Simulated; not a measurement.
# Ce6Ga2Br6, PBE: a self-consistent calculation at fixed positions

Program: an electronic-structure code (development build), plane waves with its own PAW datasets. The cell is strained, with displaced atoms. It was generated, and needn't be a real material.

## Input

Lengths are in Å, energies in eV and positions fractional. Keys for the starting density, mixing and convergence are left out.

```yaml
crystal:
  lattice:
    - [11.453, -0.383489, 0.267811]
    - [-0.191745, 5.898527, 0.026097]
    - [0.133906, 0.026097, 6.044081]
  atoms:
    - { symbol: Ce, position: [0.252594, 0.505809, 0.997442] }
    - { symbol: Ce, position: [0.751399, 0.511033, 0.000271] }
    - { symbol: Ce, position: [0.004362, 0.488333, 0.499526] }
    - { symbol: Ce, position: [0.501498, 0.503549, 0.496055] }
    - { symbol: Ce, position: [0.247409, 0.000249, 0.498135] }
    - { symbol: Ce, position: [0.757257, 0.001503, 0.49583] }
    - { symbol: Ga, position: [0.247828, 0.494897, 0.48944] }
    - { symbol: Ga, position: [0.747662, 0.5041, 0.49878] }
    - { symbol: Br, position: [0.260527, 0.995722, 0.002878] }
    - { symbol: Br, position: [0.747423, 0.991198, 0.002525] }
    - { symbol: Br, position: [0.998926, 0.502863, 0.00433] }
    - { symbol: Br, position: [0.50598, 0.510402, 0.996343] }
    - { symbol: Br, position: [0.997519, 0.002868, 0.49777] }
    - { symbol: Br, position: [0.503052, 0.9953, 0.491787] }
kpoints:
  mp_grid: { grid: [2, 3, 3], shift: [0.5, 0.5, 0.5] }
magnetization:
  spin_polarized: false
scf:
  occupations: { method: fermi_dirac }
  lower_state_search: "off"
hamiltonian:
  pseudopotentials: { kind: paw }
  xc: pbe
basis:
  ecutwfc: 420
```

## Result

- Free energy: -63734.9245 eV per cell, -4552.4946 eV per atom (its zero depends on the PAW datasets)
- Energy extrapolated to zero smearing: -63734.1422 eV per cell
- Valence electrons: 140
- k-points at the start of the run: 9
- Spin: not polarised

Electrons near each atom are the smooth valence density's integral over a sphere (radii in Å: Ce 1.40, Ga 1.40, Br 1.40). The spheres may overlap, only waves up to 11 Å⁻¹ are summed, and the values aren't ionic charges.

| Atom | Electrons |
|---|---|
| Ce 1 | 9.38 |
| Ce 2 | 9.40 |
| Ce 3 | 9.40 |
| Ce 4 | 9.38 |
| Ce 5 | 9.37 |
| Ce 6 | 9.39 |
| Ga 7 | 12.26 |
| Ga 8 | 12.24 |
| Br 9 | 6.18 |
| Br 10 | 6.19 |
| Br 11 | 6.20 |
| Br 12 | 6.21 |
| Br 13 | 6.25 |
| Br 14 | 6.20 |

Long-wave Fourier components of the smooth valence density, as its integral over the cell times exp(-iG·r), in electrons:

| h k l | d, Å | Re | Im |
|---|---|---|---|
| 1 0 0 | 11.426 | 0.05 | 0.33 |
| 0 0 1 | 6.039 | -31.0 | -1.95 |
| 0 1 0 | 5.889 | -30.7 | 1.32 |
| 2 0 0 | 5.713 | -30.5 | -0.18 |
| 1 0 1 | 5.444 | -1.46 | 0.32 |
| 1 -1 0 | 5.381 | 1.24 | 1.49 |
| 1 0 -1 | 5.240 | -0.61 | 0.10 |
| 1 1 0 | 5.099 | -0.91 | -1.21 |
| 2 0 1 | 4.249 | -1.54 | 1.89 |
| 2 -1 0 | 4.243 | -1.42 | 2.84 |
| 0 1 1 | 4.239 | -1.49 | 2.18 |
| 0 1 -1 | 4.193 | -1.31 | 1.77 |
| 2 0 -1 | 4.058 | -0.81 | 0.63 |
| 1 -1 1 | 4.041 | -0.38 | -0.90 |

This state isn't known to be the ground state.
